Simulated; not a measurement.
# YOs2Si2, r2SCAN: a self-consistent calculation at fixed positions

Program: an electronic-structure code (development build), plane waves with its own PAW datasets. The cell is strained, with displaced atoms. It was generated, and needn't be a real material.

## Input

Lengths are in Å, energies in eV and positions fractional. Keys for the starting density, mixing and convergence are left out.

```yaml
crystal:
  lattice:
    - [0.022532, 4.218386, -0.007094]
    - [4.250794, 0.022532, 0.012687]
    - [2.121798, 2.12877, -5.001255]
  atoms:
    - { symbol: "Y", position: [0.985212, 0.040422, 0.998913] }
    - { symbol: Os, position: [0.719053, 0.266014, 0.488824] }
    - { symbol: Os, position: [0.267836, 0.8146, 0.456667] }
    - { symbol: Si, position: [0.363566, 0.388618, 0.27391] }
    - { symbol: Si, position: [0.599126, 0.575621, 0.780798] }
kpoints:
  mp_grid: { grid: [5, 5, 4], shift: [0.0, 0.0, 0.0] }
magnetization:
  spin_polarized: true
  magnetic_field: 116.36
scf:
  occupations: { method: gaussian, width: 0.0466 }
hamiltonian:
  pseudopotentials: { kind: paw }
  xc: r2scan
basis:
  ecutwfc: 500
```

## Result

- Free energy: -27935.4688 eV per cell, -5587.0938 eV per atom (its zero depends on the PAW datasets)
- Energy extrapolated to zero smearing: -27935.4666 eV per cell
- Valence electrons: 51
- k-points at the start of the run: 51
- Spin: collinear
- Total spin moment of the cell: about 0.1 μB

Electrons near each atom are the smooth valence density's integral over a sphere (radii in Å: Y 1.40, Os 1.40, Si 1.40). The spheres may overlap, only waves up to 11 Å⁻¹ are summed, and the values aren't ionic charges. The spin moments are the program's own, from other spheres that don't overlap.

| Atom | Electrons | Spin moment, μB |
|---|---|---|
| Y 1 | 8.78 | 0.01 |
| Os 2 | 15.04 | 0.03 |
| Os 3 | 15.02 | 0.04 |
| Si 4 | 4.36 | 0.00 |
| Si 5 | 3.55 | 0.00 |

Long-wave Fourier components of the smooth valence density, as its integral over the cell times exp(-iG·r), in electrons:

| h k l | d, Å | Re | Im |
|---|---|---|---|
| 0 0 1 | 5.004 | -17.3 | -4.43 |
| 0 1 0 | 3.921 | 6.79 | -2.96 |
| 0 1 1 | 3.904 | 3.24 | -1.43 |
| 1 0 1 | 3.892 | 5.25 | 1.08 |
| 1 0 0 | 3.882 | 0.42 | 0.15 |
| 1 1 1 | 3.010 | -10.7 | 0.05 |
| 1 -1 0 | 2.978 | -10.4 | -3.57 |
| 0 1 -1 | 2.632 | 1.37 | 0.72 |
| 1 0 2 | 2.621 | 5.99 | 0.53 |
| 0 1 2 | 2.617 | 4.53 | -1.35 |
| 1 0 -1 | 2.612 | 9.10 | 0.09 |
| 1 1 0 | 2.582 | 18.7 | -3.68 |
| 1 1 2 | 2.577 | 19.0 | 1.35 |
| 1 -1 1 | 2.567 | 17.6 | 8.22 |

This state isn't known to be the ground state.
